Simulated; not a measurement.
# Mn2Se2C, r2SCANh: a self-consistent calculation at fixed positions

Program: an electronic-structure code (development build), plane waves with its own PAW datasets. The cell is a known structure type with other elements put in, at an estimated volume. It was generated, and needn't be a real material.

## Input

Lengths are in Å, energies in eV and positions fractional. Keys for the starting density, mixing and convergence are left out.

```yaml
crystal:
  lattice:
    - [1.653798, 2.864456, 0.0]
    - [-1.653798, 2.864456, 0.0]
    - [0.0, -1.909637, 8.575435]
  atoms:
    - { symbol: Mn, position: [0.374, 0.374, 0.122], spin: 4.5 }
    - { symbol: Mn, position: [0.626, 0.626, 0.878], spin: -4.5 }
    - { symbol: Se, position: [0.23, 0.23, 0.69] }
    - { symbol: Se, position: [0.77, 0.77, 0.31] }
    - { symbol: C, position: [0.0, 0.0, 0.0] }
kpoints:
  mp_grid: { grid: [6, 6, 2], shift: [0, 0, 0] }
magnetization:
  spin_polarized: true
scf:
  occupations: { method: gaussian, width: 0.0945 }
hamiltonian:
  pseudopotentials: { kind: paw }
  xc: r2scanh
basis:
  ecutwfc: 500
```

## Result

- Free energy: -19014.5046 eV per cell, -3802.9009 eV per atom (its zero depends on the PAW datasets)
- Energy extrapolated to zero smearing: -19014.5031 eV per cell
- Valence electrons: 66
- k-points at the start of the run: 26
- Spin: collinear
- Total spin moment of the cell: about 0.0 μB

Electrons near each atom are the smooth valence density's integral over a sphere (radii in Å: Mn 1.40, Se 1.40, C 1.06). The spheres may overlap, only waves up to 11 Å⁻¹ are summed, and the values aren't ionic charges. The spin moments are the program's own, from other spheres that don't overlap.

| Atom | Electrons | Spin moment, μB |
|---|---|---|
| Mn 1 | 14.62 | 3.06 |
| Mn 2 | 14.62 | -3.06 |
| Se 3 | 15.05 | 0.21 |
| Se 4 | 15.05 | -0.21 |
| C 5 | 3.75 | 0.00 |

Long-wave Fourier components of the smooth valence density, as its integral over the cell times exp(-iG·r), in electrons:

| h k l | d, Å | Re | Im |
|---|---|---|---|
| 0 0 1 | 8.575 | 13.0 | 0.00 |
| 0 0 2 | 4.288 | -15.0 | 0.00 |
| 0 0 3 | 2.858 | 7.88 | 0.00 |
| 0 1 0 | 2.847 | -9.18 | 0.00 |
| 1 0 0 | 2.847 | -9.18 | 0.00 |
| 1 1 -1 | 2.847 | -9.18 | 0.00 |
| 0 1 -1 | 2.796 | -18.1 | 0.00 |
| 1 0 -1 | 2.796 | -18.1 | 0.00 |
| 1 1 0 | 2.796 | -18.1 | 0.00 |
| 0 1 1 | 2.617 | 0.50 | 0.00 |
| 1 1 -2 | 2.617 | 0.50 | 0.00 |
| 1 0 1 | 2.617 | 0.50 | 0.00 |
| 0 1 -2 | 2.503 | 25.5 | 0.00 |
| 1 0 -2 | 2.503 | 25.5 | 0.00 |

This state isn't known to be the ground state.
